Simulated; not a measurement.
# NaNbTe3, a composed functional: a self-consistent calculation at fixed positions

Program: an electronic-structure code (development build), plane waves with its own PAW datasets. The cell is a known structure type with other elements put in, at an estimated volume. It was generated, and needn't be a real material.

## Input

Lengths are in Å, energies in eV and positions fractional. Keys for the starting density, mixing and convergence are left out.

```yaml
crystal:
  lattice:
    - [5.127475, 0.0, 0.0]
    - [0.0, 5.127475, 0.0]
    - [0.0, 0.0, 5.127475]
  atoms:
    - { symbol: Na, position: [0.0, 0.0, 0.0] }
    - { symbol: Nb, position: [0.5, 0.5, 0.5] }
    - { symbol: Te, position: [0.5, 0.5, 0.0] }
    - { symbol: Te, position: [0.0, 0.5, 0.5] }
    - { symbol: Te, position: [0.5, 0.0, 0.5] }
kpoints:
  mp_grid: { grid: [4, 4, 4], shift: [0.0, 0.0, 0.0] }
magnetization:
  spin_polarized: false
scf:
  occupations: { method: cold, width: 0.0548 }
  lower_state_search: "off"
hamiltonian:
  pseudopotentials: { kind: paw }
  xc: { exchange: rpbe, correlation: pbe }
basis:
  ecutwfc: 420
```

## Result

- Free energy: -27014.3932 eV per cell, -5402.8786 eV per atom (its zero depends on the PAW datasets)
- Energy extrapolated to zero smearing: -27014.3931 eV per cell
- Valence electrons: 70
- k-points at the start of the run: 10
- Spin: not polarised

Electrons near each atom are the smooth valence density's integral over a sphere (radii in Å: Na 1.40, Nb 1.40, Te 1.40). The spheres may overlap, only waves up to 11 Å⁻¹ are summed, and the values aren't ionic charges.

| Atom | Electrons |
|---|---|
| Na 1 | 8.11 |
| Nb 2 | 11.81 |
| Te 3 | 14.35 |
| Te 4 | 14.35 |
| Te 5 | 14.35 |

Long-wave Fourier components of the smooth valence density, as its integral over the cell times exp(-iG·r), in electrons:

| h k l | d, Å | Re | Im |
|---|---|---|---|
| 0 0 1 | 5.128 | -15.5 | 0.00 |
| 0 1 0 | 5.128 | -15.5 | 0.00 |
| 1 0 0 | 5.128 | -15.5 | 0.00 |
| 0 1 1 | 3.626 | 4.26 | 0.00 |
| 0 1 -1 | 3.626 | 4.26 | 0.00 |
| 1 0 1 | 3.626 | 4.26 | 0.00 |
| 1 0 -1 | 3.626 | 4.26 | 0.00 |
| 1 1 0 | 3.626 | 4.26 | 0.00 |
| 1 -1 0 | 3.626 | 4.26 | 0.00 |
| 1 1 1 | 2.960 | 27.8 | 0.00 |
| 1 1 -1 | 2.960 | 27.8 | 0.00 |
| 1 -1 1 | 2.960 | 27.8 | 0.00 |
| 1 -1 -1 | 2.960 | 27.8 | 0.00 |
| 0 0 2 | 2.564 | 35.9 | 0.00 |

This state isn't known to be the ground state.
